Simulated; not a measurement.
# Pb2Co2O6, LDA with on-site exact exchange: a self-consistent calculation at fixed positions

Program: an electronic-structure code (development build), plane waves with its own PAW datasets. The cell is a known structure type with other elements put in, at an estimated volume. It was generated, and needn't be a real material.

## Input

Lengths are in Å, energies in eV and positions fractional. Keys for the starting density, mixing and convergence are left out.

```yaml
crystal:
  lattice:
    - [3.71256035, 0.0, 4.56448843]
    - [0.0, 3.71256035, 0.0]
    - [3.71256035, 0.0, -4.56448843]
  atoms:
    - { symbol: Pb, position: [0.0, 0.0, 0.0] }
    - { symbol: Pb, position: [0.5, 0.0, 0.5] }
    - { symbol: Co, position: [0.0334, 0.5, 0.4666] }
    - { symbol: Co, position: [0.5334, 0.5, 0.9666] }
    - { symbol: O, position: [0.3551, 0.5, 0.1449] }
    - { symbol: O, position: [0.8551, 0.5, 0.6449] }
    - { symbol: O, position: [0.09445, 0.0, 0.40555] }
    - { symbol: O, position: [0.59445, 0.0, 0.90555] }
    - { symbol: O, position: [0.34445, 0.5, 0.65555] }
    - { symbol: O, position: [0.84445, 0.5, 0.15555] }
kpoints:
  mp_grid: { grid: [3, 5, 3], shift: [0.5, 0.5, 0.5] }
magnetization:
  spin_polarized: true
scf:
  occupations: { method: fermi_dirac }
hamiltonian:
  pseudopotentials: { kind: paw }
  xc: lda
  hubbard:
    projectors: all-electron-ortho-atomic
    sites: [{ species: Co, l: d, exx: { coeff: 0.34 } }]
basis:
  ecutwfc: 420
```

## Result

- Free energy: -36635.0257 eV per cell, -3663.5026 eV per atom (its zero depends on the PAW datasets)
- Energy extrapolated to zero smearing: -36634.9751 eV per cell
- Valence electrons: 98
- k-points at the start of the run: 23 (the crystal's symmetry wasn't imposed)
- Spin: collinear
- Total spin moment of the cell: about 6.3 μB

Electrons near each atom are the smooth valence density's integral over a sphere (radii in Å: Pb 1.40, Co 1.39, O 0.95). The spheres may overlap, only waves up to 11 Å⁻¹ are summed, and the values aren't ionic charges. The spin moments are the program's own, from other spheres that don't overlap.

| Atom | Electrons | Spin moment, μB |
|---|---|---|
| Pb 1 | 11.94 | -0.04 |
| Pb 2 | 11.94 | -0.04 |
| Co 3 | 17.87 | 2.58 |
| Co 4 | 17.87 | 2.58 |
| O 5 | 5.69 | 0.19 |
| O 6 | 5.69 | 0.19 |
| O 7 | 5.67 | -0.03 |
| O 8 | 5.67 | -0.03 |
| O 9 | 5.67 | -0.04 |
| O 10 | 5.67 | -0.04 |

Long-wave Fourier components of the smooth valence density, as the integral over the cell of the density times exp(-iG·r), in electrons:

| h k l | d, Å | Re | Im |
|---|---|---|---|
| 1 0 -1 | 4.564 | -11.2 | 21.1 |
| 0 1 0 | 3.713 | -18.8 | 0.00 |
| 1 0 1 | 3.713 | -18.8 | 0.00 |
| 0 0 2 | 2.880 | 34.1 | 1.38 |
| 1 1 -1 | 2.880 | 34.1 | -1.38 |
| 1 -1 -1 | 2.880 | 34.1 | -1.38 |
| 2 0 0 | 2.880 | 34.1 | -1.38 |
| 1 1 1 | 2.625 | 27.5 | 0.00 |
| 1 -1 1 | 2.625 | 27.5 | 0.00 |
| 2 0 -2 | 2.282 | 8.33 | -28.9 |
| 0 1 2 | 2.276 | -1.43 | 11.5 |
| 0 1 -2 | 2.276 | -1.43 | -11.5 |
| 2 1 0 | 2.276 | -1.43 | -11.5 |
| 2 -1 0 | 2.276 | -1.43 | -11.5 |

This state isn't known to be the ground state.
